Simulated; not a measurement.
# Nd4Au8, r2SCAN +U: a self-consistent calculation at fixed positions

Program: an electronic-structure code (development build), plane waves with its own PAW datasets. The cell is a known structure type with other elements put in, at an estimated volume. It was generated, and needn't be a real material.

## Input

Lengths are in Å, energies in eV and positions fractional. Keys for the starting density, mixing and convergence are left out.

```yaml
crystal:
  lattice:
    - [0.0, 4.0437355, 4.0437355]
    - [4.0437355, 0.0, 4.0437355]
    - [8.08747099, 8.08747099, 0.0]
  atoms:
    - { symbol: Nd, position: [0.0, 0.0, 0.0], spin: 3.0 }
    - { symbol: Nd, position: [0.0, 0.0, 0.5], spin: 3.0 }
    - { symbol: Nd, position: [0.25, 0.25, 0.125], spin: 3.0 }
    - { symbol: Nd, position: [0.25, 0.25, 0.625], spin: 3.0 }
    - { symbol: Au, position: [0.625, 0.625, 0.3125] }
    - { symbol: Au, position: [0.625, 0.625, 0.8125] }
    - { symbol: Au, position: [0.125, 0.625, 0.3125] }
    - { symbol: Au, position: [0.125, 0.625, 0.8125] }
    - { symbol: Au, position: [0.625, 0.625, 0.0625] }
    - { symbol: Au, position: [0.625, 0.625, 0.5625] }
    - { symbol: Au, position: [0.625, 0.125, 0.3125] }
    - { symbol: Au, position: [0.625, 0.125, 0.8125] }
kpoints:
  mp_grid: { grid: [4, 4, 2], shift: [0.0, 0.0, 0.5] }
magnetization:
  spin_polarized: true
scf:
  occupations: { method: cold, width: 0.0109 }
hamiltonian:
  pseudopotentials: { kind: paw }
  xc: r2scan
  hubbard:
    projectors: all-electron-ortho-atomic
    sites: [{ species: Nd, l: f, u: 3.81, j: 0.85 }]
basis:
  ecutwfc: 500
```

## Result

- Free energy: -134699.5303 eV per cell, -11224.9609 eV per atom (its zero depends on the PAW datasets)
- Energy extrapolated to zero smearing: -134699.5304 eV per cell
- Valence electrons: 208
- k-points at the start of the run: 16 (the crystal's symmetry wasn't imposed)
- Spin: collinear

Electrons near each atom are the smooth valence density's integral over a sphere (radii in Å: Nd 1.40, Au 1.40). The spheres may overlap, only waves up to 11 Å⁻¹ are summed, and the values aren't ionic charges. The spin moments are the program's own, from other spheres that don't overlap.

| Atom | Electrons | Spin moment, μB |
|---|---|---|
| Nd 1 | 11.69 | 3.93 |
| Nd 2 | 11.69 | 3.93 |
| Nd 3 | 11.69 | 3.93 |
| Nd 4 | 11.69 | 3.93 |
| Au 5 | 17.91 | 0.09 |
| Au 6 | 17.91 | 0.09 |
| Au 7 | 17.91 | 0.09 |
| Au 8 | 17.91 | 0.09 |
| Au 9 | 17.92 | 0.02 |
| Au 10 | 17.92 | 0.02 |
| Au 11 | 17.91 | 0.09 |
| Au 12 | 17.91 | 0.09 |

Long-wave Fourier components of the smooth valence density, as its integral over the cell times exp(-iG·r), in electrons:

| h k l | d, Å | Re | Im |
|---|---|---|---|
| 0 1 0 | 4.669 | -23.9 | 23.9 |
| 1 0 0 | 4.669 | -23.9 | 23.9 |
| 1 1 2 | 4.669 | -23.9 | -23.9 |
| 0 0 2 | 4.669 | -23.9 | 23.9 |
| 1 2 2 | 2.859 | 25.3 | 0.00 |
| 1 -1 0 | 2.859 | 25.3 | 0.00 |
| 2 1 2 | 2.859 | 25.3 | 0.00 |
| 0 1 -2 | 2.859 | 25.2 | 0.00 |
| 1 0 -2 | 2.859 | 25.2 | -0.01 |
| 1 1 4 | 2.859 | 25.2 | 0.01 |
| 2 2 2 | 2.438 | 36.8 | -36.8 |
| 1 2 0 | 2.438 | 36.8 | 36.8 |
| 2 1 0 | 2.438 | 36.8 | 36.8 |
| 0 2 2 | 2.438 | 36.8 | 36.8 |

This state isn't known to be the ground state. An open f shell has many self-consistent states, and a run often ends in a higher one.
